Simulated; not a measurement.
# LaF6, PBE: a self-consistent calculation at fixed positions

Program: an electronic-structure code (development build), plane waves with its own PAW datasets. The system is an isolated atom, molecule or cluster in a periodic box.

## Input

Lengths are in Å, energies in eV and positions fractional. Keys for the starting density, mixing and convergence are left out.

```yaml
crystal:
  lattice:
    - [13.391863, 0.0, 0.0]
    - [0.0, 13.443865, 0.0]
    - [0.0, 0.0, 12.917137]
  atoms:
    - { symbol: La, position: [0.501295843, 0.497849803, 0.500407498] }
    - { symbol: F, position: [0.487073637, 0.666895914, 0.398327341] }
    - { symbol: F, position: [0.399951764, 0.583397921, 0.653312794] }
    - { symbol: F, position: [0.504202461, 0.333104086, 0.607732748] }
    - { symbol: F, position: [0.59477494, 0.424065816, 0.346687206] }
    - { symbol: F, position: [0.665602438, 0.55963131, 0.585703951] }
    - { symbol: F, position: [0.334397562, 0.443364826, 0.419518383] }
kpoints:
  mp_grid: { grid: [1, 1, 1], shift: [0.0, 0.0, 0.0] }
magnetization:
  spin_polarized: false
scf:
  occupations: { method: fermi_dirac, width: 0.0179 }
  lower_state_search: "off"
hamiltonian:
  pseudopotentials: { kind: paw }
  xc: pbe
total_charge: 1
basis:
  ecutwfc: 420
```

## Result

- Free energy: -11082.4227 eV per cell, -1583.2032 eV per atom (its zero depends on the PAW datasets)
- Energy extrapolated to zero smearing: -11082.3717 eV per cell
- Valence electrons: 52
- k-points at the start of the run: 1
- Spin: not polarised

Electrons near each atom are the smooth valence density's integral over a sphere (radii in Å: La 1.40, F 0.96). The spheres may overlap, only waves up to 11 Å⁻¹ are summed, and the values aren't ionic charges.

| Atom | Electrons |
|---|---|
| La 1 | 7.87 |
| F 2 | 6.36 |
| F 3 | 6.35 |
| F 4 | 6.37 |
| F 5 | 6.38 |
| F 6 | 6.37 |
| F 7 | 6.37 |

Long-wave Fourier components of the smooth valence density, as its integral over the cell times exp(-iG·r), in electrons:

| h k l | d, Å | Re | Im |
|---|---|---|---|
| 0 1 0 | 13.444 | -41.3 | 0.28 |
| 1 0 0 | 13.392 | -41.5 | -0.49 |
| 0 0 1 | 12.917 | -40.1 | 0.42 |
| 1 1 0 | 9.488 | 32.1 | 0.14 |
| 1 -1 0 | 9.488 | 31.7 | 0.31 |
| 0 1 1 | 9.314 | 31.5 | -0.38 |
| 0 1 -1 | 9.314 | 32.6 | -0.10 |
| 1 0 1 | 9.297 | 32.0 | 0.22 |
| 1 0 -1 | 9.297 | 31.8 | 0.66 |
| 1 1 1 | 7.647 | -25.2 | -0.21 |
| 1 1 -1 | 7.647 | -22.2 | -0.02 |
| 1 -1 1 | 7.647 | -24.0 | -0.28 |
| 1 -1 -1 | 7.647 | -27.3 | -0.48 |
| 0 2 0 | 6.722 | 18.4 | -0.29 |

This state isn't known to be the ground state.
